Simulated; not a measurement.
# Pt, PBE with spin-orbit coupling: a self-consistent calculation at fixed positions

Program: an electronic-structure code (development build), plane waves with its own PAW datasets. The cell is a known structure type with other elements put in, at an estimated volume. It was generated, and needn't be a real material.

## Input

Lengths are in Å, energies in eV and positions fractional. Keys for the starting density, mixing and convergence are left out.

```yaml
crystal:
  lattice:
    - [0.0, 1.937053, 1.937053]
    - [1.937053, 0.0, 1.937053]
    - [1.937053, 1.937053, 0.0]
  atoms:
    - { symbol: Pt, position: [0.0, 0.0, 0.0] }
kpoints:
  mp_grid: { grid: [8, 8, 8], shift: [0.0, 0.0, 0.0] }
magnetization:
  noncollinear: true
  spin_orbit: true
scf:
  occupations: { method: methfessel_paxton, width: 0.0767 }
hamiltonian:
  pseudopotentials: { kind: paw_fr }
  xc: pbe
basis:
  ecutwfc: 420
```

## Result

- Free energy: -12557.5515 eV per cell, -12557.5515 eV per atom (its zero depends on the PAW datasets)
- Energy extrapolated to zero smearing: -12557.5509 eV per cell
- Valence electrons: 18
- k-points at the start of the run: 29
- Spin: spinor wavefunctions, with every site's spin moment under 0.01 μB

Electrons near each atom are the smooth valence density's integral over a sphere (radii in Å: Pt 1.40). The spheres may overlap, only waves up to 11 Å⁻¹ are summed, and the values aren't ionic charges.

| Atom | Electrons |
|---|---|
| Pt 1 | 17.18 |

Long-wave Fourier components of the smooth valence density, as its integral over the cell times exp(-iG·r), in electrons:

| h k l | d, Å | Re | Im |
|---|---|---|---|
| 0 0 1 | 2.237 | 7.60 | 0.00 |
| 0 1 0 | 2.237 | 7.60 | 0.00 |
| 1 0 0 | 2.237 | 7.60 | 0.00 |
| 1 1 1 | 2.237 | 7.60 | 0.00 |
| 0 1 1 | 1.937 | 6.00 | 0.00 |
| 1 0 1 | 1.937 | 6.00 | 0.00 |
| 1 1 0 | 1.937 | 6.00 | 0.00 |
| 1 2 1 | 1.370 | 2.52 | 0.00 |
| 2 1 1 | 1.370 | 2.52 | 0.00 |
| 0 1 -1 | 1.370 | 2.52 | 0.00 |
| 1 0 -1 | 1.370 | 2.52 | 0.00 |
| 1 1 2 | 1.370 | 2.52 | 0.00 |
| 1 -1 0 | 1.370 | 2.52 | 0.00 |
| 0 1 2 | 1.168 | 1.30 | 0.00 |

A later search on this cell and these settings reached a state 3.1 meV per atom lower, so the state above isn't the ground state.
